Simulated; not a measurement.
# NiSr2S4, r2SCAN: a self-consistent calculation at fixed positions

Program: an electronic-structure code (development build), plane waves with its own PAW datasets. The cell is a known structure type with other elements put in, then strained and with its atoms displaced. It was generated, and needn't be a real material.

## Input

Lengths are in Å, energies in eV and positions fractional. Keys for the starting density, mixing and convergence are left out.

```yaml
crystal:
  lattice:
    - [7.1e-05, 3.716151, -0.005461]
    - [6.481734, 0.000122, -0.001067]
    - [-3.128452, 1.866909, -6.07592]
  atoms:
    - { symbol: Ni, position: [0.499306, 0.515311, 0.98738] }
    - { symbol: Sr, position: [0.210193, 0.746579, 0.51102] }
    - { symbol: Sr, position: [0.769107, 0.254412, 0.494557] }
    - { symbol: S, position: [0.884155, 0.441006, 0.244616] }
    - { symbol: S, position: [0.108652, 0.546197, 0.745748] }
    - { symbol: S, position: [0.372327, 0.939368, 0.230046] }
    - { symbol: S, position: [0.639829, 0.056485, 0.753378] }
kpoints:
  mp_grid: { grid: [5, 3, 3], shift: [0.0, 0.0, 0.0] }
magnetization:
  spin_polarized: false
scf:
  occupations: { method: fermi_dirac, width: 0.0253 }
  lower_state_search: "off"
hamiltonian:
  pseudopotentials: { kind: paw }
  xc: r2scan
basis:
  ecutwfc: 500
```

## Result

- Free energy: -16581.8896 eV per cell, -2368.8414 eV per atom (its zero depends on the PAW datasets)
- Energy extrapolated to zero smearing: -16581.8817 eV per cell
- Valence electrons: 62
- k-points at the start of the run: 23
- Spin: not polarised

Electrons near each atom are the smooth valence density's integral over a sphere (radii in Å: Ni 1.38, Sr 1.40, S 1.32). The spheres may overlap, only waves up to 11 Å⁻¹ are summed, and the values aren't ionic charges.

| Atom | Electrons |
|---|---|
| Ni 1 | 17.12 |
| Sr 2 | 8.44 |
| Sr 3 | 8.46 |
| S 4 | 5.34 |
| S 5 | 5.45 |
| S 6 | 5.27 |
| S 7 | 5.30 |

Long-wave Fourier components of the smooth valence density, as its integral over the cell times exp(-iG·r), in electrons:

| h k l | d, Å | Re | Im |
|---|---|---|---|
| 0 0 1 | 6.074 | 1.44 | 1.63 |
| 0 1 0 | 5.763 | -16.7 | 1.32 |
| 0 1 -1 | 5.674 | -14.6 | 2.99 |
| 1 0 1 | 3.557 | -16.8 | -1.12 |
| 1 0 0 | 3.551 | -11.7 | 0.37 |
| 0 1 1 | 3.463 | -13.8 | 0.27 |
| 0 1 -2 | 3.405 | -15.1 | 4.03 |
| 0 2 -1 | 3.240 | 16.3 | -3.75 |
| 1 -1 1 | 3.224 | 18.6 | 2.95 |
| 1 1 0 | 3.224 | 18.7 | -0.78 |
| 0 0 2 | 3.037 | 12.1 | 0.93 |
| 0 2 0 | 2.881 | 11.7 | -2.09 |
| 1 1 1 | 2.861 | -4.28 | -1.08 |
| 1 -1 0 | 2.856 | -4.31 | 1.06 |

This state isn't known to be the ground state.
